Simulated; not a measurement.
# FSnCu2, PBE +U: a self-consistent calculation at fixed positions

Program: an electronic-structure code (development build), plane waves with its own PAW datasets. The cell is a known structure type with other elements put in, then strained and with its atoms displaced. It was generated, and needn't be a real material.

## Input

Lengths are in Å, energies in eV and positions fractional. Keys for the starting density, mixing and convergence are left out.

```yaml
crystal:
  lattice:
    - [0.00238, 3.0668, 3.114151]
    - [3.105552, -0.006156, 3.122687]
    - [3.103024, 3.072808, -0.003627]
  atoms:
    - { symbol: F, position: [0.491644, 0.485938, 0.519016] }
    - { symbol: Sn, position: [0.995084, 0.017214, 0.001019] }
    - { symbol: Cu, position: [0.288609, 0.23314, 0.254837] }
    - { symbol: Cu, position: [0.763056, 0.729825, 0.744354] }
kpoints:
  mp_grid: { grid: [5, 5, 5], shift: [0.0, 0.5, 0.5] }
magnetization:
  spin_polarized: true
scf:
  occupations: { method: fermi_dirac, width: 0.0618 }
hamiltonian:
  pseudopotentials: { kind: paw }
  xc: pbe
  hubbard:
    projectors: all-electron-ortho-atomic
    sites: [{ species: Cu, l: d, u_eff: 6.82 }]
basis:
  ecutwfc: 420
```

## Result

- Free energy: -20079.4169 eV per cell, -5019.8542 eV per atom (its zero depends on the PAW datasets)
- Energy extrapolated to zero smearing: -20079.4059 eV per cell
- Valence electrons: 59
- k-points at the start of the run: 63
- Spin: collinear, with every site's spin moment under 0.01 μB

Electrons near each atom are the smooth valence density's integral over a sphere (radii in Å: F 0.96, Sn 1.40, Cu 1.40). The spheres may overlap, only waves up to 11 Å⁻¹ are summed, and the values aren't ionic charges.

| Atom | Electrons |
|---|---|
| F 1 | 6.59 |
| Sn 2 | 12.22 |
| Cu 3 | 18.46 |
| Cu 4 | 18.45 |

Long-wave Fourier components of the smooth valence density, as its integral over the cell times exp(-iG·r), in electrons:

| h k l | d, Å | Re | Im |
|---|---|---|---|
| 0 1 0 | 3.584 | 2.98 | -1.56 |
| 0 0 1 | 3.581 | 2.34 | 0.64 |
| 1 1 1 | 3.575 | 7.16 | -1.06 |
| 1 0 0 | 3.571 | 0.83 | 0.40 |
| 1 1 0 | 3.120 | -15.6 | 1.48 |
| 0 1 1 | 3.103 | -15.5 | -4.66 |
| 1 0 1 | 3.073 | -15.1 | 4.51 |
| 1 2 1 | 2.202 | 34.5 | 1.14 |
| 1 0 -1 | 2.199 | 34.3 | -3.05 |
| 0 1 -1 | 2.194 | 34.4 | 3.10 |
| 2 1 1 | 2.185 | 33.6 | -4.87 |
| 1 -1 0 | 2.183 | 33.5 | -6.06 |
| 1 1 2 | 2.183 | 34.3 | -1.94 |
| 1 2 0 | 1.881 | 3.30 | -1.55 |

This state isn't known to be the ground state.
